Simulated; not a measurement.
# B4F8, r2SCAN: a self-consistent calculation at fixed positions

Program: an electronic-structure code (development build), plane waves with its own PAW datasets. The cell matches entry 1510681 of the Crystallography Open Database, at 1.022 times its volume per atom.

## Input

Lengths are in Å, energies in eV and positions fractional. Keys for the starting density, mixing and convergence are left out.

```yaml
crystal:
  lattice:
    - [5.525379, 0.0, 0.0]
    - [0.0, 6.576873, 0.0]
    - [-1.052038, 0.0, 4.745421]
  atoms:
    - { symbol: B, position: [0.631, 0.063, 0.493] }
    - { symbol: B, position: [0.869, 0.563, 0.007] }
    - { symbol: B, position: [0.369, 0.937, 0.507] }
    - { symbol: B, position: [0.131, 0.437, 0.993] }
    - { symbol: F, position: [0.729, 0.2024, 0.6781] }
    - { symbol: F, position: [0.771, 0.7024, 0.8219] }
    - { symbol: F, position: [0.271, 0.7976, 0.3219] }
    - { symbol: F, position: [0.229, 0.2976, 0.1781] }
    - { symbol: F, position: [0.7494, 0.0344, 0.2824] }
    - { symbol: F, position: [0.7506, 0.5344, 0.2176] }
    - { symbol: F, position: [0.2506, 0.9656, 0.7176] }
    - { symbol: F, position: [0.2494, 0.4656, 0.7824] }
kpoints:
  mp_grid: { grid: [4, 3, 4], shift: [0.5, 0.0, 0.0] }
magnetization:
  spin_polarized: false
scf:
  occupations: { method: methfessel_paxton, width: 0.0566 }
  lower_state_search: "off"
hamiltonian:
  pseudopotentials: { kind: paw }
  xc: r2scan
basis:
  ecutwfc: 500
```

## Result

- Free energy: -7111.2865 eV per cell, -592.6072 eV per atom (its zero depends on the PAW datasets)
- Energy extrapolated to zero smearing: -7111.2865 eV per cell
- Valence electrons: 68
- k-points at the start of the run: 16
- Spin: not polarised

Electrons near each atom are the smooth valence density's integral over a sphere (radii in Å: B 1.15, F 0.96). The spheres may overlap, only waves up to 11 Å⁻¹ are summed, and the values aren't ionic charges.

| Atom | Electrons |
|---|---|
| B 1 | 5.13 |
| B 2 | 5.13 |
| B 3 | 5.13 |
| B 4 | 5.13 |
| F 5 | 6.87 |
| F 6 | 6.87 |
| F 7 | 6.87 |
| F 8 | 6.87 |
| F 9 | 6.85 |
| F 10 | 6.85 |
| F 11 | 6.85 |
| F 12 | 6.85 |

Long-wave Fourier components of the smooth valence density, as its integral over the cell times exp(-iG·r), in electrons:

| h k l | d, Å | Re | Im |
|---|---|---|---|
| 1 1 0 | 4.171 | -5.67 | 0.00 |
| 1 -1 0 | 4.171 | -5.67 | 0.00 |
| 1 0 -1 | 4.021 | 3.62 | 0.00 |
| 0 1 1 | 3.848 | -13.8 | 0.00 |
| 0 1 -1 | 3.848 | -13.8 | 0.00 |
| 1 1 -1 | 3.430 | -9.43 | 0.00 |
| 1 -1 -1 | 3.430 | 9.43 | 0.00 |
| 0 2 0 | 3.288 | 5.89 | 0.00 |
| 1 0 1 | 3.233 | 7.32 | 0.00 |
| 1 1 1 | 2.901 | -13.5 | 0.00 |
| 1 -1 1 | 2.901 | 13.5 | 0.00 |
| 1 2 0 | 2.808 | 22.7 | 0.00 |
| 1 -2 0 | 2.808 | -22.7 | 0.00 |
| 0 2 1 | 2.703 | 2.06 | 0.00 |

This state isn't known to be the ground state.
